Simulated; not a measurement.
# PbF6, BLYP: a self-consistent calculation at fixed positions

Program: an electronic-structure code (development build), plane waves with its own PAW datasets. The system is an isolated atom, molecule or cluster in a periodic box.

## Input

Lengths are in Å, energies in eV and positions fractional. Keys for the starting density, mixing and convergence are left out.

```yaml
crystal:
  lattice:
    - [11.877154, 0.0, 0.0]
    - [0.0, 11.581711, 0.0]
    - [0.0, 0.0, 10.570677]
  atoms:
    - { symbol: Pb, position: [0.495570914, 0.498401536, 0.489774623], spin: -3.0 }
    - { symbol: F, position: [0.472972134, 0.65137849, 0.385315176], spin: -0.92 }
    - { symbol: F, position: [0.6595085, 0.469978149, 0.418579119], spin: -0.92 }
    - { symbol: F, position: [0.43293098, 0.400354044, 0.34865033], spin: 0.92 }
    - { symbol: F, position: [0.3404915, 0.52123699, 0.5666338], spin: 0.92 }
    - { symbol: F, position: [0.566910986, 0.592839711, 0.65134967], spin: -0.92 }
    - { symbol: F, position: [0.516244972, 0.34862151, 0.601708848], spin: -0.92 }
kpoints:
  mp_grid: { grid: [1, 1, 1], shift: [0.0, 0.0, 0.0] }
magnetization:
  spin_polarized: true
scf:
  occupations: { method: fermi_dirac, width: 0.071 }
  lower_state_search: "off"
hamiltonian:
  pseudopotentials: { kind: paw }
  xc: blyp
basis:
  ecutwfc: 420
total_charge: -1
```

## Result

- Free energy: -16798.2037 eV per cell, -2399.7434 eV per atom (its zero depends on the PAW datasets)
- Valence electrons: 57
- Spin: collinear
- Total spin moment of the cell: about -1.0 μB

Electrons near each atom are the smooth valence density's integral over a sphere (radii in Å: Pb 1.40, F 0.96). The spheres may overlap, only waves up to 11 Å⁻¹ are summed, and the values aren't ionic charges. The spin moments are the program's own, from other spheres that don't overlap.

| Atom | Electrons | Spin moment, μB |
|---|---|---|
| Pb 1 | 12.18 | 0.00 |
| F 2 | 6.59 | -0.14 |
| F 3 | 6.58 | -0.15 |
| F 4 | 6.64 | -0.10 |
| F 5 | 6.62 | -0.11 |
| F 6 | 6.54 | -0.23 |
| F 7 | 6.57 | -0.20 |

Long-wave Fourier components of the smooth valence density, as its integral over the cell times exp(-iG·r), in electrons:

| h k l | d, Å | Re | Im |
|---|---|---|---|
| 1 0 0 | 11.877 | -47.5 | -0.84 |
| 0 1 0 | 11.582 | -46.7 | -0.76 |
| 0 0 1 | 10.571 | -44.4 | -1.86 |
| 1 1 0 | 8.292 | 38.1 | 1.20 |
| 1 -1 0 | 8.292 | 37.8 | 0.00 |
| 1 0 1 | 7.896 | 36.0 | 2.39 |
| 1 0 -1 | 7.896 | 37.2 | -0.59 |
| 0 1 1 | 7.808 | 36.7 | 2.28 |
| 0 1 -1 | 7.808 | 37.3 | -0.59 |
| 1 1 1 | 6.524 | -32.0 | -3.00 |
| 1 1 -1 | 6.524 | -29.5 | 0.08 |
| 1 -1 1 | 6.524 | -28.9 | -0.75 |
| 1 -1 -1 | 6.524 | -28.8 | 0.68 |
| 2 0 0 | 5.939 | 27.2 | 1.53 |

This state isn't known to be the ground state.
